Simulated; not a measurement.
# SeRb2Br6, a composed functional: a self-consistent calculation at fixed positions

Program: an electronic-structure code (development build), plane waves with its own PAW datasets. The cell is a known structure type with other elements put in, at an estimated volume. It was generated, and needn't be a real material.

## Input

Lengths are in Å, energies in eV and positions fractional. Keys for the starting density, mixing and convergence are left out.

```yaml
crystal:
  lattice:
    - [0.0, 5.241035, 5.241035]
    - [5.241035, 0.0, 5.241035]
    - [5.241035, 5.241035, 0.0]
  atoms:
    - { symbol: Se, position: [0.0, 0.0, 0.0] }
    - { symbol: Rb, position: [0.25, 0.25, 0.25] }
    - { symbol: Rb, position: [0.75, 0.75, 0.75] }
    - { symbol: Br, position: [0.755, 0.245, 0.245] }
    - { symbol: Br, position: [0.245, 0.755, 0.245] }
    - { symbol: Br, position: [0.245, 0.755, 0.755] }
    - { symbol: Br, position: [0.755, 0.245, 0.755] }
    - { symbol: Br, position: [0.245, 0.245, 0.755] }
    - { symbol: Br, position: [0.755, 0.755, 0.245] }
kpoints:
  mp_grid: { grid: [2, 2, 2], shift: [0, 0, 0] }
magnetization:
  spin_polarized: false
scf:
  occupations: { method: gaussian, width: 0.1269 }
hamiltonian:
  pseudopotentials: { kind: paw }
  xc: { preset: r2scan0, exx: 0.092 }
basis:
  ecutwfc: 500
```

## Result

The hybrid ran on the mesh above. Its free energy and density were then corrected to a 3×3×3 mesh, by adding the change that an r2SCAN run showed between the two meshes.

- Free energy: -28798.8172 eV per cell, -3199.8686 eV per atom (its zero depends on the PAW datasets)
- Valence electrons: 76
- k-points at the start of the run: 3
- Spin: not polarised

Electrons near each atom are the smooth valence density's integral over a sphere (radii in Å: Se 1.40, Rb 1.40, Br 1.40). The spheres may overlap, only waves up to 11 Å⁻¹ are summed, and the values aren't ionic charges.

| Atom | Electrons |
|---|---|
| Se 1 | 14.74 |
| Rb 2 | 7.43 |
| Rb 3 | 7.43 |
| Br 4 | 6.06 |
| Br 5 | 6.06 |
| Br 6 | 6.06 |
| Br 7 | 6.06 |
| Br 8 | 6.06 |
| Br 9 | 6.06 |

Long-wave Fourier components of the smooth valence density, as its integral over the cell times exp(-iG·r), in electrons:

| h k l | d, Å | Re | Im |
|---|---|---|---|
| 0 0 1 | 6.052 | 15.2 | 0.00 |
| 0 1 0 | 6.052 | 15.2 | 0.00 |
| 1 0 0 | 6.052 | 15.2 | 0.00 |
| 1 1 1 | 6.052 | 15.2 | 0.00 |
| 0 1 1 | 5.241 | 10.8 | 0.00 |
| 1 0 1 | 5.241 | 10.8 | 0.00 |
| 1 1 0 | 5.241 | 10.8 | 0.00 |
| 0 1 -1 | 3.706 | 14.4 | 0.00 |
| 1 0 -1 | 3.706 | 14.4 | 0.00 |
| 1 1 2 | 3.706 | 14.4 | 0.00 |
| 1 2 1 | 3.706 | 14.4 | 0.00 |
| 1 -1 0 | 3.706 | 14.4 | 0.00 |
| 2 1 1 | 3.706 | 14.4 | 0.00 |
| 0 1 2 | 3.160 | 10.8 | 0.00 |

This state isn't known to be the ground state.
